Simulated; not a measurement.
# Pt3Ce3Mg3, PBE: a self-consistent calculation at fixed positions

Program: an electronic-structure code (development build), plane waves with its own PAW datasets. The cell is strained, with displaced atoms. It was generated, and needn't be a real material.

## Input

Lengths are in Å, energies in eV and positions fractional. Keys for the starting density, mixing and convergence are left out.

```yaml
crystal:
  lattice:
    - [7.923149, 0.257003, 0.167157]
    - [-3.739003, 6.580349, 0.034376]
    - [0.091617, 0.074651, 4.227005]
  atoms:
    - { symbol: Pt, position: [0.030087, 0.965721, 0.02242] }
    - { symbol: Ce, position: [0.396871, 0.980669, 0.037513] }
    - { symbol: Ce, position: [0.57312, 0.611992, 0.033131] }
    - { symbol: Ce, position: [0.011253, 0.450084, 0.001893] }
    - { symbol: Mg, position: [0.760664, 0.996577, 0.421363] }
    - { symbol: Mg, position: [0.287667, 0.291395, 0.51928] }
    - { symbol: Mg, position: [0.950485, 0.759786, 0.489994] }
    - { symbol: Pt, position: [0.642333, 0.276051, 0.439102] }
    - { symbol: Pt, position: [0.327793, 0.65426, 0.500991] }
kpoints:
  mp_grid: { grid: [3, 3, 4], shift: [0.0, 0.5, 0.0] }
magnetization:
  spin_polarized: false
scf:
  occupations: { method: fermi_dirac }
  lower_state_search: "off"
hamiltonian:
  pseudopotentials: { kind: paw }
  xc: pbe
basis:
  ecutwfc: 420
```

## Result

- Free energy: -63072.7707 eV per cell, -7008.0856 eV per atom (its zero depends on the PAW datasets)
- Energy extrapolated to zero smearing: -63072.3858 eV per cell
- Valence electrons: 120
- k-points at the start of the run: 19
- Spin: not polarised

Electrons near each atom are the smooth valence density's integral over a sphere (radii in Å: Pt 1.40, Ce 1.40, Mg 1.40). The spheres may overlap, only waves up to 11 Å⁻¹ are summed, and the values aren't ionic charges.

| Atom | Electrons |
|---|---|
| Pt 1 | 16.98 |
| Ce 2 | 9.36 |
| Ce 3 | 9.34 |
| Ce 4 | 9.25 |
| Mg 5 | 9.02 |
| Mg 6 | 9.00 |
| Mg 7 | 9.23 |
| Pt 8 | 16.91 |
| Pt 9 | 17.02 |

Long-wave Fourier components of the smooth valence density, as its integral over the cell times exp(-iG·r), in electrons:

| h k l | d, Å | Re | Im |
|---|---|---|---|
| 1 0 0 | 7.008 | -1.50 | -3.99 |
| 0 1 0 | 6.695 | 4.45 | 5.79 |
| 1 -1 0 | 6.623 | 1.96 | -2.19 |
| 0 0 1 | 4.222 | -15.4 | -13.8 |
| 1 1 0 | 3.999 | 21.3 | 15.7 |
| 2 -1 0 | 3.953 | 23.5 | -10.7 |
| 1 -2 0 | 3.784 | 21.4 | -16.0 |
| 1 0 1 | 3.706 | 23.9 | -0.96 |
| 0 1 1 | 3.626 | 9.81 | 0.75 |
| 1 -1 1 | 3.590 | 7.75 | -4.47 |
| 1 0 -1 | 3.534 | 7.78 | -5.67 |
| 1 -1 -1 | 3.532 | 10.6 | -8.34 |
| 0 1 -1 | 3.519 | 13.4 | 11.1 |
| 2 0 0 | 3.504 | 4.58 | 2.61 |

This state isn't known to be the ground state.
